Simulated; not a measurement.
# Rh4Se8, r2SCAN: a self-consistent calculation at fixed positions

Program: an electronic-structure code (development build), plane waves with its own PAW datasets. The cell is a known structure type with other elements put in, at an estimated volume. It was generated, and needn't be a real material.

## Input

Lengths are in Å, energies in eV and positions fractional. Keys for the starting density, mixing and convergence are left out.

```yaml
crystal:
  lattice:
    - [5.898783, 0.0, 0.0]
    - [0.0, 5.898783, 0.0]
    - [0.0, 0.0, 5.898783]
  atoms:
    - { symbol: Rh, position: [0.0, 0.0, 0.0] }
    - { symbol: Rh, position: [0.5, 0.0, 0.5] }
    - { symbol: Rh, position: [0.5, 0.5, 0.0] }
    - { symbol: Rh, position: [0.0, 0.5, 0.5] }
    - { symbol: Se, position: [0.381, 0.381, 0.381] }
    - { symbol: Se, position: [0.119, 0.619, 0.881] }
    - { symbol: Se, position: [0.881, 0.119, 0.619] }
    - { symbol: Se, position: [0.619, 0.881, 0.119] }
    - { symbol: Se, position: [0.619, 0.619, 0.619] }
    - { symbol: Se, position: [0.881, 0.381, 0.119] }
    - { symbol: Se, position: [0.119, 0.881, 0.381] }
    - { symbol: Se, position: [0.381, 0.119, 0.881] }
kpoints:
  mp_grid: { grid: [3, 3, 3], shift: [0.0, 0.0, 0.0] }
magnetization:
  spin_polarized: false
scf:
  occupations: { method: fermi_dirac, width: 0.0126 }
  lower_state_search: "off"
hamiltonian:
  pseudopotentials: { kind: paw }
  xc: r2scan
basis:
  ecutwfc: 500
```

## Result

- Free energy: -69491.0469 eV per cell, -5790.9206 eV per atom (its zero depends on the PAW datasets)
- Energy extrapolated to zero smearing: -69491.0469 eV per cell
- Valence electrons: 196
- k-points at the start of the run: 4
- Spin: not polarised

Electrons near each atom are the smooth valence density's integral over a sphere (radii in Å: Rh 1.40, Se 1.40). The spheres may overlap, only waves up to 11 Å⁻¹ are summed, and the values aren't ionic charges.

| Atom | Electrons |
|---|---|
| Rh 1 | 16.59 |
| Rh 2 | 16.59 |
| Rh 3 | 16.59 |
| Rh 4 | 16.59 |
| Se 5 | 15.25 |
| Se 6 | 15.25 |
| Se 7 | 15.25 |
| Se 8 | 15.25 |
| Se 9 | 15.25 |
| Se 10 | 15.25 |
| Se 11 | 15.25 |
| Se 12 | 15.25 |

Long-wave Fourier components of the smooth valence density, as its integral over the cell times exp(-iG·r), in electrons:

| h k l | d, Å | Re | Im |
|---|---|---|---|
| 1 1 1 | 3.406 | 10.5 | 0.00 |
| 1 1 -1 | 3.406 | 10.5 | 0.00 |
| 1 -1 1 | 3.406 | 10.5 | 0.00 |
| 1 -1 -1 | 3.406 | 10.5 | 0.00 |
| 0 0 2 | 2.949 | 48.7 | 0.00 |
| 0 2 0 | 2.949 | 48.7 | 0.00 |
| 2 0 0 | 2.949 | 48.7 | 0.00 |
| 0 2 1 | 2.638 | 53.8 | 0.00 |
| 0 2 -1 | 2.638 | -53.8 | 0.00 |
| 1 0 2 | 2.638 | 53.8 | 0.00 |
| 1 0 -2 | 2.638 | -53.8 | 0.00 |
| 2 1 0 | 2.638 | 53.8 | 0.00 |
| 2 -1 0 | 2.638 | -53.8 | 0.00 |
| 1 1 2 | 2.408 | -36.8 | 0.00 |

This state isn't known to be the ground state.
